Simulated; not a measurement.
# PdSe6Cs2, r2SCAN: a self-consistent calculation at fixed positions

Program: an electronic-structure code (development build), plane waves with its own PAW datasets. The cell is a known structure type with other elements put in, at an estimated volume. It was generated, and needn't be a real material.

## Input

Lengths are in Å, energies in eV and positions fractional. Keys for the starting density, mixing and convergence are left out.

```yaml
crystal:
  lattice:
    - [0.0, 5.024107, 5.024107]
    - [5.024107, 0.0, 5.024107]
    - [5.024107, 5.024107, 0.0]
  atoms:
    - { symbol: Pd, position: [0.0, 0.0, 0.0] }
    - { symbol: Se, position: [0.79, 0.21, 0.21] }
    - { symbol: Se, position: [0.21, 0.79, 0.21] }
    - { symbol: Se, position: [0.21, 0.79, 0.79] }
    - { symbol: Se, position: [0.79, 0.21, 0.79] }
    - { symbol: Se, position: [0.21, 0.21, 0.79] }
    - { symbol: Se, position: [0.79, 0.79, 0.21] }
    - { symbol: Cs, position: [0.25, 0.25, 0.25] }
    - { symbol: Cs, position: [0.75, 0.75, 0.75] }
kpoints:
  mp_grid: { grid: [3, 3, 3], shift: [0.0, 0.0, 0.0] }
magnetization:
  spin_polarized: false
scf:
  occupations: { method: cold, width: 0.0325 }
  lower_state_search: "off"
hamiltonian:
  pseudopotentials: { kind: paw }
  xc: r2scan
basis:
  ecutwfc: 500
```

## Result

- Free energy: -51220.9721 eV per cell, -5691.2191 eV per atom (its zero depends on the PAW datasets)
- Energy extrapolated to zero smearing: -51220.9698 eV per cell
- Valence electrons: 132
- k-points at the start of the run: 4
- Spin: not polarised

Electrons near each atom are the smooth valence density's integral over a sphere (radii in Å: Pd 1.40, Se 1.40, Cs 1.40). The spheres may overlap, only waves up to 11 Å⁻¹ are summed, and the values aren't ionic charges.

| Atom | Electrons |
|---|---|
| Pd 1 | 19.53 |
| Se 2 | 15.28 |
| Se 3 | 15.28 |
| Se 4 | 15.28 |
| Se 5 | 15.28 |
| Se 6 | 15.28 |
| Se 7 | 15.28 |
| Cs 8 | 6.70 |
| Cs 9 | 6.70 |

Long-wave Fourier components of the smooth valence density, as its integral over the cell times exp(-iG·r), in electrons:

| h k l | d, Å | Re | Im |
|---|---|---|---|
| 0 0 1 | 5.801 | 36.9 | 0.00 |
| 0 1 0 | 5.801 | 36.9 | 0.00 |
| 1 0 0 | 5.801 | 36.9 | 0.00 |
| 1 1 1 | 5.801 | 36.9 | 0.00 |
| 0 1 1 | 5.024 | 34.2 | 0.00 |
| 1 0 1 | 5.024 | 34.2 | 0.00 |
| 1 1 0 | 5.024 | 34.2 | 0.00 |
| 0 1 -1 | 3.553 | 2.88 | 0.00 |
| 1 0 -1 | 3.553 | 2.88 | 0.00 |
| 1 1 2 | 3.553 | 2.88 | 0.00 |
| 1 -1 0 | 3.553 | 2.88 | 0.00 |
| 1 2 1 | 3.553 | 2.88 | 0.00 |
| 2 1 1 | 3.553 | 2.88 | 0.00 |
| 0 1 2 | 3.030 | 7.56 | 0.00 |

This state isn't known to be the ground state.
